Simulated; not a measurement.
# Ba3HgBi4Zn2, a composed functional: a self-consistent calculation at fixed positions

Program: an electronic-structure code (development build), plane waves with its own PAW datasets. The cell is a crystal's, with a point defect. It was generated, and needn't be a real material.

## Input

Lengths are in Å, energies in eV and positions fractional. Keys for the starting density, mixing and convergence are left out.

```yaml
crystal:
  lattice:
    - [-0.004204, 0.013052, 6.925877]
    - [7.036264, -3.660628, 3.451988]
    - [6.964021, 3.510202, -3.460485]
  atoms:
    - { symbol: Ba, position: [0.291443, 0.072566, 0.657672] }
    - { symbol: Ba, position: [0.715398, 0.925655, 0.356892] }
    - { symbol: Hg, position: [0.207515, 0.658567, 0.079572] }
    - { symbol: Ba, position: [0.772061, 0.339593, 0.926572] }
    - { symbol: Bi, position: [0.307295, 0.825126, 0.402356] }
    - { symbol: Bi, position: [0.72374, 0.180725, 0.609455] }
    - { symbol: Bi, position: [0.194713, 0.407921, 0.815286] }
    - { symbol: Bi, position: [0.800821, 0.600695, 0.18374] }
    - { symbol: Zn, position: [0.239822, 0.511349, 0.471828] }
    - { symbol: Zn, position: [0.774253, 0.484869, 0.514865] }
kpoints:
  mp_grid: { grid: [4, 3, 3], shift: [0.0, 0.5, 0.5] }
magnetization:
  spin_polarized: false
scf:
  occupations: { method: fermi_dirac, width: 0.0628 }
  lower_state_search: "off"
hamiltonian:
  pseudopotentials: { kind: paw }
  xc:
    exchange: { pbe: { weight: 1.0, kappa: 0.67, mu: 0.2458 } }
    correlation: lda
basis:
  ecutwfc: 420
```

## Result

- Free energy: -88904.9713 eV per cell, -8890.4971 eV per atom (its zero depends on the PAW datasets)
- Energy extrapolated to zero smearing: -88904.9244 eV per cell
- Valence electrons: 134
- k-points at the start of the run: 19
- Spin: not polarised

Electrons near each atom are the smooth valence density's integral over a sphere (radii in Å: Ba 1.40, Hg 1.40, Bi 1.40, Zn 1.40). The spheres may overlap, only waves up to 11 Å⁻¹ are summed, and the values aren't ionic charges.

| Atom | Electrons |
|---|---|
| Ba 1 | 7.39 |
| Ba 2 | 7.39 |
| Hg 3 | 18.50 |
| Ba 4 | 7.40 |
| Bi 5 | 13.02 |
| Bi 6 | 13.02 |
| Bi 7 | 13.04 |
| Bi 8 | 13.03 |
| Zn 9 | 11.31 |
| Zn 10 | 11.38 |

Long-wave Fourier components of the smooth valence density, as its integral over the cell times exp(-iG·r), in electrons:

| h k l | d, Å | Re | Im |
|---|---|---|---|
| 0 1 1 | 6.999 | 27.7 | 11.2 |
| 0 1 0 | 6.447 | -32.0 | 8.89 |
| 0 0 1 | 6.336 | -18.1 | -4.91 |
| 1 0 -1 | 6.210 | 8.90 | -8.38 |
| 1 1 0 | 6.205 | 5.90 | 6.66 |
| 1 0 0 | 4.995 | 6.14 | -9.16 |
| 1 1 -1 | 4.976 | 1.36 | 10.8 |
| 1 -1 -1 | 4.096 | 10.4 | -3.06 |
| 1 2 0 | 4.083 | 8.83 | -2.53 |
| 1 1 1 | 4.036 | -5.42 | 6.67 |
| 1 0 -2 | 4.029 | -13.2 | -0.64 |
| 0 2 1 | 3.952 | -26.9 | -8.09 |
| 0 1 2 | 3.875 | -13.0 | 8.83 |
| 1 -1 -2 | 3.872 | -4.31 | -6.32 |

This state isn't known to be the ground state.
